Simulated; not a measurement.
# RhSbMn, PBE +U: a self-consistent calculation at fixed positions

Program: an electronic-structure code (development build), plane waves with its own PAW datasets. The cell is a known structure type with other elements put in, at an estimated volume. It was generated, and needn't be a real material.

## Input

Lengths are in Å, energies in eV and positions fractional. Keys for the starting density, mixing and convergence are left out.

```yaml
crystal:
  lattice:
    - [0.0, 3.02227198, 3.02227198]
    - [3.02227198, 0.0, 3.02227198]
    - [3.02227198, 3.02227198, 0.0]
  atoms:
    - { symbol: Rh, position: [0.25, 0.25, 0.25], spin: 1, spin_axis: [0.70711, 0.70711, 0.0] }
    - { symbol: Sb, position: [0.0, 0.0, 0.0] }
    - { symbol: Mn, position: [0.5, 0.5, 0.5], spin: -4.5, spin_axis: [0.70711, 0.70711, 0.0] }
kpoints:
  mp_grid: { grid: [5, 5, 5], shift: [0.0, 0.0, 0.0] }
magnetization:
  noncollinear: true
  spin_orbit: false
scf:
  occupations: { method: fermi_dirac }
hamiltonian:
  pseudopotentials: { kind: paw }
  xc: pbe
  hubbard:
    projectors: all-electron-ortho-atomic
    sites: [{ species: Mn, l: d, u: 6.55, j: 0.84 }]
basis:
  ecutwfc: 420
```

## Result

- Free energy: -16785.1070 eV per cell, -5595.0357 eV per atom (its zero depends on the PAW datasets)
- Energy extrapolated to zero smearing: -16785.0777 eV per cell
- Valence electrons: 47
- k-points at the start of the run: 45
- Spin: spinor wavefunctions
- Total spin moment of the cell: about (-3.1, -3.1, 0.0) μB

Electrons near each atom are the smooth valence density's integral over a sphere (radii in Å: Rh 1.40, Sb 1.40, Mn 1.40). The spheres may overlap, only waves up to 11 Å⁻¹ are summed, and the values aren't ionic charges. The spin moments are the program's own, under a smooth weight round each atom that overlaps its neighbours', so an atom can show some of a neighbour's spin and they needn't add up to the total.

| Atom | Electrons | Spin moment (x, y, z), μB |
|---|---|---|
| Rh 1 | 16.67 | 0.03, 0.03, 0.00 |
| Sb 2 | 13.34 | 0.05, 0.05, 0.00 |
| Mn 3 | 14.14 | -2.90, -2.90, 0.00 |

Eigenvalues of the Hubbard occupation matrices (spin and orbital together):

- Mn 3 3d: 0.06 0.06 0.08 0.08 0.08 0.99 0.99 0.99 0.99 0.99

Long-wave Fourier components of the smooth valence density, as its integral over the cell times exp(-iG·r), in electrons:

| h k l | d, Å | Re | Im |
|---|---|---|---|
| 0 1 0 | 3.490 | -1.23 | -12.0 |
| 1 0 0 | 3.490 | -1.23 | -12.0 |
| 0 0 1 | 3.490 | -1.23 | -12.0 |
| 1 1 1 | 3.490 | -1.23 | 12.0 |
| 0 1 1 | 3.022 | 8.42 | 0.00 |
| 1 0 1 | 3.022 | 8.42 | 0.00 |
| 1 1 0 | 3.022 | 8.42 | 0.00 |
| 0 1 -1 | 2.137 | 21.7 | 0.00 |
| 1 0 -1 | 2.137 | 21.7 | 0.00 |
| 1 1 2 | 2.137 | 21.7 | 0.00 |
| 1 2 1 | 2.137 | 21.7 | 0.00 |
| 1 -1 0 | 2.137 | 21.7 | 0.00 |
| 2 1 1 | 2.137 | 21.7 | 0.00 |
| 0 2 1 | 1.823 | -1.63 | 5.64 |

This state isn't known to be the ground state.
